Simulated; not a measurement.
# Sr2Au8Sn4, r2SCAN: a self-consistent calculation at fixed positions

Program: an electronic-structure code (development build), plane waves with its own PAW datasets. The cell is a known structure type with other elements put in, then strained and with its atoms displaced. It was generated, and needn't be a real material.

## Input

Lengths are in Å, energies in eV and positions fractional. Keys for the starting density, mixing and convergence are left out.

```yaml
crystal:
  lattice:
    - [-4.30246, 4.197437, 4.013266]
    - [4.293393, -4.237027, 4.046286]
    - [4.380303, 4.314871, -4.056094]
  atoms:
    - { symbol: Sr, position: [0.45844, 0.012136, 0.461826] }
    - { symbol: Sr, position: [0.99755, 0.503294, 0.508237] }
    - { symbol: Au, position: [0.225399, 0.194539, 0.296561] }
    - { symbol: Au, position: [0.758388, 0.093671, 0.002659] }
    - { symbol: Au, position: [0.932192, 0.977961, 0.730049] }
    - { symbol: Au, position: [0.076003, 0.77271, 0.001639] }
    - { symbol: Au, position: [0.718312, 0.473339, 0.967646] }
    - { symbol: Au, position: [0.269218, 0.285599, 0.722526] }
    - { symbol: Au, position: [0.442692, 0.740277, 0.97892] }
    - { symbol: Au, position: [0.587923, 0.579656, 0.290331] }
    - { symbol: Sn, position: [0.59884, 0.539176, 0.687986] }
    - { symbol: Sn, position: [0.42602, 0.087257, 0.984187] }
    - { symbol: Sn, position: [0.875908, 0.863163, 0.280675] }
    - { symbol: Sn, position: [0.136796, 0.404939, 0.006011] }
kpoints:
  mp_grid: { grid: [3, 3, 3], shift: [0.0, 0.5, 0.5] }
magnetization:
  spin_polarized: false
scf:
  occupations: { method: fermi_dirac }
  lower_state_search: "off"
hamiltonian:
  pseudopotentials: { kind: paw }
  xc: r2scan
basis:
  ecutwfc: 500
```

## Result

- Free energy: -136572.0877 eV per cell, -9755.1491 eV per atom (its zero depends on the PAW datasets)
- Energy extrapolated to zero smearing: -136572.0164 eV per cell
- Valence electrons: 228
- k-points at the start of the run: 14
- Spin: not polarised

Electrons near each atom are the smooth valence density's integral over a sphere (radii in Å: Sr 1.40, Au 1.40, Sn 1.40). The spheres may overlap, only waves up to 11 Å⁻¹ are summed, and the values aren't ionic charges.

| Atom | Electrons |
|---|---|
| Sr 1 | 8.12 |
| Sr 2 | 8.01 |
| Au 3 | 18.04 |
| Au 4 | 18.15 |
| Au 5 | 17.98 |
| Au 6 | 18.13 |
| Au 7 | 18.42 |
| Au 8 | 18.20 |
| Au 9 | 18.16 |
| Au 10 | 18.12 |
| Sn 11 | 12.74 |
| Sn 12 | 12.57 |
| Sn 13 | 12.59 |
| Sn 14 | 12.45 |

Long-wave Fourier components of the smooth valence density, as its integral over the cell times exp(-iG·r), in electrons:

| h k l | d, Å | Re | Im |
|---|---|---|---|
| 0 0 1 | 6.130 | 54.2 | 4.64 |
| 1 -1 0 | 6.020 | 47.5 | -6.25 |
| 1 0 -1 | 5.910 | -4.26 | 1.88 |
| 0 1 0 | 5.897 | -0.75 | -1.93 |
| 0 1 -1 | 5.881 | -8.04 | 12.2 |
| 1 0 0 | 5.823 | -5.47 | 1.11 |
| 1 -1 -1 | 4.336 | -24.4 | 4.56 |
| 1 -1 1 | 4.255 | -33.3 | 3.44 |
| 1 1 -1 | 4.030 | 30.4 | -6.74 |
| 1 0 -2 | 3.514 | -5.47 | 13.2 |
| 0 1 1 | 3.496 | 11.2 | 8.32 |
| 0 1 -2 | 3.486 | -0.14 | 10.9 |
| 1 -2 0 | 3.467 | -14.0 | 19.0 |
| 2 -1 -1 | 3.460 | 11.1 | -22.0 |

This state isn't known to be the ground state.
